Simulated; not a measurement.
# TmSi2Ru2, r2SCAN: a self-consistent calculation at fixed positions

Program: an electronic-structure code (development build), plane waves with its own PAW datasets. The cell is disordered. It was generated, and needn't be a real material.

## Input

Lengths are in Å, energies in eV and positions fractional. Keys for the starting density, mixing and convergence are left out.

```yaml
crystal:
  lattice:
    - [4.378026, 0.755008, 0.680761]
    - [1.12027, 4.408781, -0.002788]
    - [0.77751, -0.291796, 4.588078]
  atoms:
    - { symbol: Tm, position: [0.592335, 0.53708, 0.314368] }
    - { symbol: Si, position: [0.103628, 0.311366, 0.574382] }
    - { symbol: Si, position: [0.050892, 0.695417, 0.928619] }
    - { symbol: Ru, position: [0.86583, 0.932869, 0.524003] }
    - { symbol: Ru, position: [0.347638, 0.161851, 0.031758] }
kpoints:
  mp_grid: { grid: [5, 5, 4], shift: [0.0, 0.0, 0.5] }
magnetization:
  spin_polarized: false
scf:
  occupations: { method: fermi_dirac }
  lower_state_search: standard
hamiltonian:
  pseudopotentials: { kind: paw }
  xc: r2scan
basis:
  ecutwfc: 500
```

## Result

- Free energy: -25982.2395 eV per cell, -5196.4479 eV per atom (its zero depends on the PAW datasets)
- Energy extrapolated to zero smearing: -25982.0665 eV per cell
- Valence electrons: 63
- k-points at the start of the run: 50
- Spin: not polarised

Electrons near each atom are the smooth valence density's integral over a sphere (radii in Å: Tm 1.40, Si 1.40, Ru 1.40). The spheres may overlap, only waves up to 11 Å⁻¹ are summed, and the values aren't ionic charges.

| Atom | Electrons |
|---|---|
| Tm 1 | 21.16 |
| Si 2 | 3.80 |
| Si 3 | 3.74 |
| Ru 4 | 15.36 |
| Ru 5 | 15.28 |

Long-wave Fourier components of the smooth valence density, as the integral over the cell of the density times exp(-iG·r), in electrons:

| h k l | d, Å | Re | Im |
|---|---|---|---|
| 0 0 1 | 4.388 | -7.51 | -15.9 |
| 0 1 0 | 4.109 | -1.91 | -1.12 |
| 1 0 0 | 3.872 | -10.6 | 7.25 |
| 1 1 0 | 3.726 | 2.59 | -0.33 |
| 1 0 1 | 3.561 | -1.41 | -3.51 |
| 0 1 -1 | 3.276 | 1.24 | -27.0 |
| 1 1 1 | 3.128 | -28.7 | -10.8 |
| 0 1 1 | 2.783 | 3.36 | 2.39 |
| 1 1 -1 | 2.619 | -3.33 | 4.87 |
| 1 0 -1 | 2.513 | -10.2 | -28.2 |
| 1 -1 1 | 2.397 | -15.3 | -19.9 |
| 1 -1 0 | 2.358 | 22.2 | -8.24 |
| 1 0 2 | 2.265 | 2.70 | -13.1 |
| 1 2 0 | 2.260 | -10.8 | 24.3 |

This state isn't known to be the ground state. Spin polarisation was switched off, and a magnetic state may lie much lower.
